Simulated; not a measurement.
# Zn2K2Sb2, PBE0: a self-consistent calculation at fixed positions

Program: an electronic-structure code (development build), plane waves with its own PAW datasets. The cell is a known structure type with other elements put in, at an estimated volume. It was generated, and needn't be a real material.

## Input

Lengths are in Å, energies in eV and positions fractional. Keys for the starting density, mixing and convergence are left out.

```yaml
crystal:
  lattice:
    - [4.791195, 0.0, 0.0]
    - [0.0, 4.791195, 0.0]
    - [0.0, 0.0, 8.082443]
  atoms:
    - { symbol: Zn, position: [0.75, 0.25, 0.5] }
    - { symbol: Zn, position: [0.25, 0.75, 0.5] }
    - { symbol: K, position: [0.25, 0.25, 0.153] }
    - { symbol: K, position: [0.75, 0.75, 0.847] }
    - { symbol: Sb, position: [0.25, 0.25, 0.721] }
    - { symbol: Sb, position: [0.75, 0.75, 0.279] }
kpoints:
  mp_grid: { grid: [2, 2, 1], shift: [0, 0, 0] }
magnetization:
  spin_polarized: false
scf:
  occupations: { method: fermi_dirac }
hamiltonian:
  pseudopotentials: { kind: paw }
  xc: pbe0
basis:
  ecutwfc: 420
```

## Result

The hybrid ran on the mesh above. Its free energy and density were then corrected to a 4×4×3 mesh, by adding the change that a PBE run showed between the two meshes.

- Free energy: -22693.7131 eV per cell, -3782.2855 eV per atom (its zero depends on the PAW datasets)
- Valence electrons: 72
- k-points at the start of the run: 3
- Spin: not polarised

Electrons near each atom are the smooth valence density's integral over a sphere (radii in Å: Zn 1.40, K 1.40, Sb 1.40). The spheres may overlap, only waves up to 11 Å⁻¹ are summed, and the values aren't ionic charges.

| Atom | Electrons |
|---|---|
| Zn 1 | 10.90 |
| Zn 2 | 10.90 |
| K 3 | 7.86 |
| K 4 | 7.86 |
| Sb 5 | 13.08 |
| Sb 6 | 13.08 |

Long-wave Fourier components of the smooth valence density, as the integral over the cell of the density times exp(-iG·r), in electrons:

| h k l | d, Å | Re | Im |
|---|---|---|---|
| 0 0 1 | 8.082 | -18.4 | 0.00 |
| 0 1 1 | 4.122 | 11.5 | 0.00 |
| 0 1 -1 | 4.122 | -11.5 | 0.00 |
| 1 0 1 | 4.122 | 11.5 | 0.00 |
| 1 0 -1 | 4.122 | -11.5 | 0.00 |
| 0 0 2 | 4.041 | -5.72 | 0.00 |
| 1 1 0 | 3.388 | -12.8 | 0.00 |
| 1 -1 0 | 3.388 | 12.8 | 0.00 |
| 1 1 1 | 3.124 | -19.9 | 0.00 |
| 1 1 -1 | 3.124 | -19.9 | 0.00 |
| 1 -1 1 | 3.124 | 19.9 | 0.00 |
| 1 -1 -1 | 3.124 | 19.9 | 0.00 |
| 0 1 2 | 3.089 | -16.1 | 0.00 |
| 0 1 -2 | 3.089 | 16.1 | 0.00 |

This state isn't known to be the ground state.
